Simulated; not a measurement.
# Mn8V4Ga4, LDA: a self-consistent calculation at fixed positions

Program: an electronic-structure code (development build), plane waves with its own PAW datasets. The cell is a slab in vacuum. It was generated, and needn't be a real material.

## Input

Lengths are in Å, energies in eV and positions fractional. Keys for the starting density, mixing and convergence are left out.

```yaml
crystal:
  lattice:
    - [4.454549, 0.0, 0.0]
    - [-0.273425, 6.283532, 0.0]
    - [0.0, 0.0, 18.160757]
  atoms:
    - { symbol: Mn, position: [0.739997, 0.504511, 0.061528] }
    - { symbol: Mn, position: [0.251638, 0.998362, 0.184916] }
    - { symbol: Mn, position: [0.78239, 0.477203, 0.305802] }
    - { symbol: Mn, position: [0.258565, 0.973999, 0.431041] }
    - { symbol: Mn, position: [0.752614, 0.997335, 0.063904] }
    - { symbol: Mn, position: [0.253456, 0.50208, 0.184231] }
    - { symbol: Mn, position: [0.776776, 0.972439, 0.309507] }
    - { symbol: Mn, position: [0.277021, 0.482648, 0.43024] }
    - { symbol: V, position: [0.247174, 0.749556, 0.059632] }
    - { symbol: V, position: [0.750455, 0.24163, 0.184578] }
    - { symbol: V, position: [0.258201, 0.731719, 0.31053] }
    - { symbol: V, position: [0.785588, 0.22461, 0.42804] }
    - { symbol: Ga, position: [0.249261, 0.241381, 0.060699] }
    - { symbol: Ga, position: [0.760877, 0.740568, 0.181496] }
    - { symbol: Ga, position: [0.279111, 0.242776, 0.308846] }
    - { symbol: Ga, position: [0.796258, 0.727555, 0.428894] }
kpoints:
  mp_grid: { grid: [4, 3, 1], shift: [0.0, 0.0, 0.0] }
magnetization:
  spin_polarized: false
scf:
  occupations: { method: methfessel_paxton, width: 0.0891 }
  lower_state_search: "off"
hamiltonian:
  pseudopotentials: { kind: paw }
  xc: lda
basis:
  ecutwfc: 420
```

## Result

- Free energy: -56982.1393 eV per cell, -3561.3837 eV per atom (its zero depends on the PAW datasets)
- Energy extrapolated to zero smearing: -56982.1361 eV per cell
- Valence electrons: 224
- k-points at the start of the run: 7
- Spin: not polarised

Electrons near each atom are the smooth valence density's integral over a sphere (radii in Å: Mn 1.40, V 1.40, Ga 1.40). The spheres may overlap, only waves up to 11 Å⁻¹ are summed, and the values aren't ionic charges.

| Atom | Electrons |
|---|---|
| Mn 1 | 14.19 |
| Mn 2 | 14.32 |
| Mn 3 | 14.38 |
| Mn 4 | 14.22 |
| Mn 5 | 14.23 |
| Mn 6 | 14.32 |
| Mn 7 | 14.34 |
| Mn 8 | 14.21 |
| V 9 | 11.88 |
| V 10 | 12.00 |
| V 11 | 12.03 |
| V 12 | 11.89 |
| Ga 13 | 11.95 |
| Ga 14 | 12.08 |
| Ga 15 | 12.06 |
| Ga 16 | 12.02 |

Long-wave Fourier components of the smooth valence density, as the integral over the cell of the density times exp(-iG·r), in electrons:

| h k l | d, Å | Re | Im |
|---|---|---|---|
| 0 0 1 | 18.161 | 3.66 | -147 |
| 0 0 2 | 9.080 | -3.63 | 0.41 |
| 0 1 0 | 6.284 | -0.25 | 2.05 |
| 0 0 3 | 6.054 | 5.13 | -56.2 |
| 0 1 1 | 5.938 | 1.23 | 0.12 |
| 0 1 -1 | 5.938 | -0.57 | -0.99 |
| 0 1 2 | 5.167 | 1.14 | 0.53 |
| 0 1 -2 | 5.167 | 1.27 | 1.83 |
| 0 0 4 | 4.540 | -8.23 | -0.88 |
| 1 0 0 | 4.450 | 4.81 | -0.78 |
| 0 1 3 | 4.360 | 1.39 | -2.80 |
| 0 1 -3 | 4.360 | -2.52 | 0.45 |
| 1 0 1 | 4.322 | -3.21 | 1.74 |
| 1 0 -1 | 4.322 | -3.24 | 8.46 |

This state isn't known to be the ground state. Spin polarisation was switched off, and a magnetic state may lie much lower.
